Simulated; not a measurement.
# CaAl2Rb2, r2SCAN: a self-consistent calculation at fixed positions

Program: an electronic-structure code (development build), plane waves with its own PAW datasets. The cell is a known structure type with other elements put in, then strained and with its atoms displaced. It was generated, and needn't be a real material.

## Input

Lengths are in Å, energies in eV and positions fractional. Keys for the starting density, mixing and convergence are left out.

```yaml
crystal:
  lattice:
    - [4.826043, -0.002421, -0.159034]
    - [-2.415119, 4.038773, -0.103111]
    - [-0.273315, -0.362418, 8.272834]
  atoms:
    - { symbol: Ca, position: [0.002908, 0.955721, 0.997267] }
    - { symbol: Al, position: [0.290269, 0.612932, 0.636576] }
    - { symbol: Al, position: [0.637062, 0.348272, 0.382482] }
    - { symbol: Rb, position: [0.321693, 0.692477, 0.271539] }
    - { symbol: Rb, position: [0.691149, 0.36252, 0.743357] }
kpoints:
  mp_grid: { grid: [5, 5, 3], shift: [0.5, 0.0, 0.5] }
magnetization:
  spin_polarized: false
scf:
  occupations: { method: fermi_dirac }
  lower_state_search: "off"
hamiltonian:
  pseudopotentials: { kind: paw }
  xc: r2scan
basis:
  ecutwfc: 500
```

## Result

- Free energy: -9451.5703 eV per cell, -1890.3141 eV per atom (its zero depends on the PAW datasets)
- Energy extrapolated to zero smearing: -9451.5047 eV per cell
- Valence electrons: 34
- k-points at the start of the run: 38
- Spin: not polarised

Electrons near each atom are the smooth valence density's integral over a sphere (radii in Å: Ca 1.40, Al 1.40, Rb 1.40). The spheres may overlap, only waves up to 11 Å⁻¹ are summed, and the values aren't ionic charges.

| Atom | Electrons |
|---|---|
| Ca 1 | 8.33 |
| Al 2 | 1.85 |
| Al 3 | 1.85 |
| Rb 4 | 7.63 |
| Rb 5 | 7.66 |

Long-wave Fourier components of the smooth valence density, as its integral over the cell times exp(-iG·r), in electrons:

| h k l | d, Å | Re | Im |
|---|---|---|---|
| 0 0 1 | 8.235 | 4.07 | 0.43 |
| 1 -1 0 | 4.144 | -0.90 | -2.98 |
| 1 0 0 | 4.125 | 1.16 | -0.27 |
| 0 0 2 | 4.117 | -4.21 | 1.26 |
| 0 1 0 | 4.026 | -0.74 | 2.57 |
| 1 0 -1 | 3.849 | 15.9 | -0.38 |
| 0 1 -1 | 3.751 | -0.20 | 3.06 |
| 1 -1 -1 | 3.718 | 0.17 | -3.09 |
| 1 -1 1 | 3.686 | 13.9 | -1.05 |
| 1 0 1 | 3.546 | -0.93 | 1.05 |
| 0 1 1 | 3.496 | 14.2 | -0.10 |
| 1 0 -2 | 3.075 | 8.39 | 0.12 |
| 0 1 -2 | 3.016 | 10.2 | 0.80 |
| 1 -1 -2 | 2.937 | 10.2 | -0.60 |

This state isn't known to be the ground state.
